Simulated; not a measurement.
# Ir3PrB2, PBE: a self-consistent calculation at fixed positions

Program: an electronic-structure code (development build), plane waves with its own PAW datasets. The cell is strained, with displaced atoms. It was generated, and needn't be a real material.

## Input

Lengths are in Å, energies in eV and positions fractional. Keys for the starting density, mixing and convergence are left out.

```yaml
crystal:
  lattice:
    - [2.762103, 4.753307, -0.035267]
    - [-2.591106, 4.654582, -0.081825]
    - [0.026218, -0.038069, 3.099578]
  atoms:
    - { symbol: Ir, position: [0.500987, 0.51422, 0.463296] }
    - { symbol: Ir, position: [0.500006, 0.99494, 0.496325] }
    - { symbol: Ir, position: [0.991655, 0.502011, 0.511427] }
    - { symbol: Pr, position: [0.010161, 0.007716, 0.035168] }
    - { symbol: B, position: [0.353911, 0.327132, 0.998156] }
    - { symbol: B, position: [0.667659, 0.628691, 0.014654] }
kpoints:
  mp_grid: { grid: [4, 4, 6], shift: [0.0, 0.5, 0.0] }
magnetization:
  spin_polarized: false
scf:
  occupations: { method: fermi_dirac }
  lower_state_search: "off"
hamiltonian:
  pseudopotentials: { kind: paw }
  xc: pbe
basis:
  ecutwfc: 420
```

## Result

- Free energy: -43055.0136 eV per cell, -7175.8356 eV per atom (its zero depends on the PAW datasets)
- Energy extrapolated to zero smearing: -43054.8319 eV per cell
- Valence electrons: 70
- k-points at the start of the run: 48
- Spin: not polarised

Electrons near each atom are the smooth valence density's integral over a sphere (radii in Å: Ir 1.40, Pr 1.40, B 1.15). The spheres may overlap, only waves up to 11 Å⁻¹ are summed, and the values aren't ionic charges.

| Atom | Electrons |
|---|---|
| Ir 1 | 16.67 |
| Ir 2 | 16.44 |
| Ir 3 | 16.37 |
| Pr 4 | 10.64 |
| B 5 | 3.20 |
| B 6 | 3.51 |

Long-wave Fourier components of the smooth valence density, as the integral over the cell of the density times exp(-iG·r), in electrons:

| h k l | d, Å | Re | Im |
|---|---|---|---|
| 1 0 0 | 4.725 | -6.98 | 0.39 |
| 1 1 0 | 4.700 | -6.19 | -3.40 |
| 0 1 0 | 4.578 | -6.95 | 1.01 |
| 0 0 1 | 3.099 | -21.8 | -3.32 |
| 2 1 0 | 2.749 | -2.11 | -0.47 |
| 1 -1 0 | 2.675 | -2.12 | -0.15 |
| 1 2 0 | 2.661 | -2.14 | 1.07 |
| 1 1 -1 | 2.618 | 12.7 | 4.24 |
| 0 1 -1 | 2.599 | 11.0 | -1.75 |
| 1 0 1 | 2.595 | 11.4 | 1.18 |
| 1 0 -1 | 2.587 | 11.3 | -2.54 |
| 1 1 1 | 2.558 | 11.5 | -2.40 |
| 0 1 1 | 2.534 | 11.0 | -1.17 |
| 2 0 0 | 2.363 | 25.2 | 0.31 |

This state isn't known to be the ground state. Spin polarisation was switched off, and a magnetic state may lie much lower.
